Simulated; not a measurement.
# B6K2H6, LDA: a self-consistent calculation at fixed positions

Program: an electronic-structure code (development build), plane waves with its own PAW datasets. The cell is a slab in vacuum. It was generated, and needn't be a real material.

## Input

Lengths are in Å, energies in eV and positions fractional. Keys for the starting density, mixing and convergence are left out.

```yaml
crystal:
  lattice:
    - [5.959736, 0.0, 0.0]
    - [3.009226, -5.29006, 0.0]
    - [0.0, 0.0, 19.61107764]
  atoms:
    - { symbol: B, position: [0.096639, 0.351487, 0.53721622] }
    - { symbol: B, position: [0.241707, 0.273641, 0.46680368] }
    - { symbol: B, position: [0.264379, 0.957293, 0.46923901] }
    - { symbol: B, position: [0.055492, 0.081279, 0.53838124] }
    - { symbol: B, position: [0.353231, 0.079465, 0.53751542] }
    - { symbol: B, position: [0.97756, 0.267436, 0.46545396] }
    - { symbol: K, position: [0.500154, 0.517912, 0.56579343] }
    - { symbol: K, position: [0.815702, 0.843409, 0.4334285] }
    - { symbol: H, position: [0.998664, 0.501613, 0.56462674] }
    - { symbol: H, position: [0.351378, 0.320468, 0.43495038] }
    - { symbol: H, position: [0.337358, 0.818751, 0.43726788] }
    - { symbol: H, position: [0.995984, 0.993169, 0.5665715] }
    - { symbol: H, position: [0.506308, 0.977466, 0.56514072] }
    - { symbol: H, position: [0.795799, 0.356261, 0.43781612] }
kpoints:
  mp_grid: { grid: [4, 4, 1], shift: [0.0, 0.0, 0.0] }
magnetization:
  spin_polarized: false
scf:
  occupations: { method: fermi_dirac }
  lower_state_search: "off"
hamiltonian:
  pseudopotentials: { kind: paw }
  xc: lda
efield:
  axis: 3
  dipole_correction: true
  amplitude: 0.193
basis:
  ecutwfc: 420
```

## Result

- Free energy: -3982.4542 eV per cell, -284.4610 eV per atom (its zero depends on the PAW datasets)
- Energy extrapolated to zero smearing: -3982.4542 eV per cell
- Valence electrons: 42
- k-points at the start of the run: 10
- Spin: not polarised

Electrons near each atom are the smooth valence density's integral over a sphere (radii in Å: B 1.15, K 1.40, H 0.66). The spheres may overlap, only waves up to 11 Å⁻¹ are summed, and the values aren't ionic charges.

| Atom | Electrons |
|---|---|
| B 1 | 4.08 |
| B 2 | 3.99 |
| B 3 | 3.70 |
| B 4 | 3.80 |
| B 5 | 3.95 |
| B 6 | 3.77 |
| K 7 | 7.82 |
| K 8 | 7.81 |
| H 9 | 0.97 |
| H 10 | 0.90 |
| H 11 | 0.98 |
| H 12 | 0.99 |
| H 13 | 0.97 |
| H 14 | 0.86 |

Long-wave Fourier components of the smooth valence density, as its integral over the cell times exp(-iG·r), in electrons:

| h k l | d, Å | Re | Im |
|---|---|---|---|
| 0 0 1 | 19.611 | -39.0 | 0.23 |
| 0 0 2 | 9.806 | 30.7 | -0.43 |
| 0 0 3 | 6.537 | -19.3 | 0.53 |
| 0 1 0 | 5.290 | 1.74 | -2.35 |
| 1 1 0 | 5.205 | -1.93 | -3.72 |
| 1 0 0 | 5.180 | 1.02 | -2.70 |
| 0 1 1 | 5.107 | -0.02 | -0.80 |
| 0 1 -1 | 5.107 | -3.57 | 5.91 |
| 1 1 1 | 5.031 | 4.29 | 7.21 |
| 1 1 -1 | 5.031 | -0.35 | 0.39 |
| 1 0 1 | 5.008 | 1.17 | -0.15 |
| 1 0 -1 | 5.008 | -3.48 | 5.94 |
| 0 0 4 | 4.903 | 7.24 | -0.54 |
| 0 1 2 | 4.656 | -1.20 | 2.83 |

This state isn't known to be the ground state.
